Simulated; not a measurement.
# As2Mn2Yb, PBE: a self-consistent calculation at fixed positions

Program: an electronic-structure code (development build), plane waves with its own PAW datasets. The cell is disordered. It was generated, and needn't be a real material.

## Input

Lengths are in Å, energies in eV and positions fractional. Keys for the starting density, mixing and convergence are left out.

```yaml
crystal:
  lattice:
    - [5.436283, 1.038408, 0.153474]
    - [0.246993, 4.969218, -0.662362]
    - [-0.803006, -0.467205, 4.612422]
  atoms:
    - { symbol: As, position: [0.523159, 0.972991, 0.833817] }
    - { symbol: As, position: [0.528413, 0.434563, 0.65918] }
    - { symbol: Mn, position: [0.778421, 0.943994, 0.379917] }
    - { symbol: Mn, position: [0.201953, 0.11002, 0.250954] }
    - { symbol: Yb, position: [0.030883, 0.560359, 0.841612] }
kpoints:
  mp_grid: { grid: [4, 4, 4], shift: [0.0, 0.5, 0.5] }
magnetization:
  spin_polarized: false
scf:
  occupations: { method: fermi_dirac }
  lower_state_search: "off"
hamiltonian:
  pseudopotentials: { kind: paw }
  xc: pbe
basis:
  ecutwfc: 420
```

## Result

- Free energy: -31300.3831 eV per cell, -6260.0766 eV per atom (its zero depends on the PAW datasets)
- Energy extrapolated to zero smearing: -31300.1454 eV per cell
- Valence electrons: 84
- k-points at the start of the run: 32
- Spin: not polarised

Electrons near each atom are the smooth valence density's integral over a sphere (radii in Å: As 1.40, Mn 1.40, Yb 1.40). The spheres may overlap, only waves up to 11 Å⁻¹ are summed, and the values aren't ionic charges.

| Atom | Electrons |
|---|---|
| As 1 | 13.95 |
| As 2 | 13.98 |
| Mn 3 | 14.06 |
| Mn 4 | 13.97 |
| Yb 5 | 21.98 |

Long-wave Fourier components of the smooth valence density, as its integral over the cell times exp(-iG·r), in electrons:

| h k l | d, Å | Re | Im |
|---|---|---|---|
| 1 0 0 | 5.355 | 1.04 | 0.60 |
| 0 1 0 | 4.778 | 3.99 | 0.77 |
| 0 0 1 | 4.544 | 1.05 | 16.4 |
| 1 1 0 | 3.985 | -22.6 | 13.4 |
| 0 1 -1 | 3.698 | 2.21 | 33.9 |
| 1 0 -1 | 3.671 | 11.9 | -1.53 |
| 1 1 -1 | 3.467 | -5.18 | 3.18 |
| 1 0 1 | 3.290 | 4.95 | -18.0 |
| 1 -1 0 | 3.255 | -3.50 | -2.32 |
| 0 1 1 | 2.997 | -12.8 | -22.8 |
| 1 -1 1 | 2.744 | -15.9 | -28.9 |
| 2 0 0 | 2.677 | 14.6 | -13.7 |
| 1 1 1 | 2.676 | -26.2 | -10.1 |
| 2 1 0 | 2.566 | -29.3 | 9.64 |

This state isn't known to be the ground state.
